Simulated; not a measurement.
# PtF6Zn, r2SCAN0: a self-consistent calculation at fixed positions

Program: an electronic-structure code (development build), plane waves with its own PAW datasets. The cell is strained, with displaced atoms. It was generated, and needn't be a real material.

## Input

Lengths are in Å, energies in eV and positions fractional. Keys for the starting density, mixing and convergence are left out.

```yaml
crystal:
  lattice:
    - [2.404041, 4.296444, 0.160439]
    - [-2.327321, 4.25215, 0.004457]
    - [0.118716, -2.761466, 4.342768]
  atoms:
    - { symbol: Pt, position: [0.003878, 0.994289, 0.991415] }
    - { symbol: F, position: [0.229735, 0.648741, 0.74286] }
    - { symbol: F, position: [0.87127, 0.231222, 0.737956] }
    - { symbol: F, position: [0.634712, 0.874678, 0.743474] }
    - { symbol: F, position: [0.764812, 0.35608, 0.250565] }
    - { symbol: F, position: [0.133068, 0.77214, 0.256789] }
    - { symbol: F, position: [0.351299, 0.125307, 0.260245] }
    - { symbol: Zn, position: [0.497052, 0.500538, 0.500913] }
kpoints:
  mp_grid: { grid: [3, 3, 3], shift: [0, 0, 0] }
magnetization:
  spin_polarized: false
scf:
  occupations: { method: fermi_dirac }
hamiltonian:
  pseudopotentials: { kind: paw }
  xc: r2scan0
basis:
  ecutwfc: 500
```

## Result

The hybrid ran on the mesh above. Its free energy and density were then corrected to a 5×5×4 mesh, by adding the change that an r2SCAN run showed between the two meshes.

- Free energy: -20709.4255 eV per cell, -2588.6782 eV per atom (its zero depends on the PAW datasets)
- Valence electrons: 72
- k-points at the start of the run: 14
- Spin: not polarised

Electrons near each atom are the smooth valence density's integral over a sphere (radii in Å: Pt 1.40, F 0.96, Zn 1.40). The spheres may overlap, only waves up to 11 Å⁻¹ are summed, and the values aren't ionic charges.

| Atom | Electrons |
|---|---|
| Pt 1 | 19.04 |
| F 2 | 7.07 |
| F 3 | 6.89 |
| F 4 | 6.82 |
| F 5 | 6.96 |
| F 6 | 6.89 |
| F 7 | 6.84 |
| Zn 8 | 12.51 |

Long-wave Fourier components of the smooth valence density, as the integral over the cell of the density times exp(-iG·r), in electrons:

| h k l | d, Å | Re | Im |
|---|---|---|---|
| 0 0 1 | 4.388 | 2.07 | 0.75 |
| 1 0 0 | 4.059 | 5.49 | -0.90 |
| 1 1 -1 | 4.018 | 5.91 | -0.45 |
| 0 1 0 | 3.877 | 6.09 | 0.57 |
| 1 1 0 | 3.648 | 27.7 | -0.48 |
| 0 1 -1 | 3.545 | 26.6 | -0.14 |
| 1 0 -1 | 3.403 | 26.3 | -0.36 |
| 1 0 1 | 2.683 | 12.1 | 0.50 |
| 1 1 -2 | 2.560 | 11.5 | 0.70 |
| 0 1 1 | 2.521 | 11.1 | 0.83 |
| 2 1 -1 | 2.457 | 2.77 | -1.19 |
| 1 2 -1 | 2.421 | 3.91 | 0.12 |
| 1 -1 0 | 2.362 | 2.50 | -0.52 |
| 1 1 1 | 2.281 | -1.39 | 0.27 |

This state isn't known to be the ground state.
